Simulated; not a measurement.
# Ga4Ti2Er, r2SCAN: a self-consistent calculation at fixed positions

Program: an electronic-structure code (development build), plane waves with its own PAW datasets. The cell matches entry 1524446 of the Crystallography Open Database, at 1.044 times its volume per atom.

## Input

Lengths are in Å, energies in eV and positions fractional. Keys for the starting density, mixing and convergence are left out.

```yaml
crystal:
  lattice:
    - [0.0, 0.0, 5.549792]
    - [3.401911, -3.401911, 2.774896]
    - [3.401911, 3.401911, -2.774896]
  atoms:
    - { symbol: Ga, position: [0.3, 0.0, 0.6] }
    - { symbol: Ga, position: [0.3, 0.4, 0.0] }
    - { symbol: Ga, position: [0.7, 0.0, 0.4] }
    - { symbol: Ga, position: [0.7, 0.6, 0.0] }
    - { symbol: Ti, position: [0.75, 0.5, 0.5] }
    - { symbol: Ti, position: [0.25, 0.5, 0.5] }
    - { symbol: Er, position: [0.0, 0.0, 0.0] }
kpoints:
  mp_grid: { grid: [4, 4, 4], shift: [0.0, 0.0, 0.0] }
magnetization:
  spin_polarized: false
scf:
  occupations: { method: fermi_dirac }
  lower_state_search: standard
hamiltonian:
  pseudopotentials: { kind: paw }
  xc: r2scan
basis:
  ecutwfc: 500
```

## Result

- Free energy: -32270.3897 eV per cell, -4610.0557 eV per atom (its zero depends on the PAW datasets)
- Energy extrapolated to zero smearing: -32270.1268 eV per cell
- Valence electrons: 98
- k-points at the start of the run: 36 (the crystal's symmetry wasn't imposed)
- Spin: not polarised

Electrons near each atom are the smooth valence density's integral over a sphere (radii in Å: Ga 1.40, Ti 1.40, Er 1.40). The spheres may overlap, only waves up to 11 Å⁻¹ are summed, and the values aren't ionic charges.

| Atom | Electrons |
|---|---|
| Ga 1 | 12.13 |
| Ga 2 | 12.13 |
| Ga 3 | 12.13 |
| Ga 4 | 12.13 |
| Ti 5 | 10.81 |
| Ti 6 | 10.81 |
| Er 7 | 19.90 |

Long-wave Fourier components of the smooth valence density, as its integral over the cell times exp(-iG·r), in electrons:

| h k l | d, Å | Re | Im |
|---|---|---|---|
| 0 0 1 | 4.811 | 3.09 | 0.00 |
| 0 1 0 | 4.811 | 3.09 | 0.00 |
| 1 0 -1 | 4.301 | 4.33 | 0.00 |
| 1 1 -1 | 4.301 | 4.33 | 0.00 |
| 1 0 0 | 4.301 | 4.33 | 0.00 |
| 1 1 0 | 4.301 | 4.33 | 0.00 |
| 0 1 1 | 3.402 | 0.14 | 0.00 |
| 0 1 -1 | 3.402 | 0.14 | 0.00 |
| 2 1 -1 | 2.775 | 35.4 | 0.00 |
| 1 0 1 | 2.668 | 21.8 | 0.00 |
| 1 0 -2 | 2.668 | 21.8 | 0.00 |
| 1 1 1 | 2.668 | 21.8 | 0.00 |
| 1 1 -2 | 2.668 | 21.8 | 0.00 |
| 1 2 -1 | 2.668 | 21.8 | 0.00 |

This state isn't known to be the ground state.
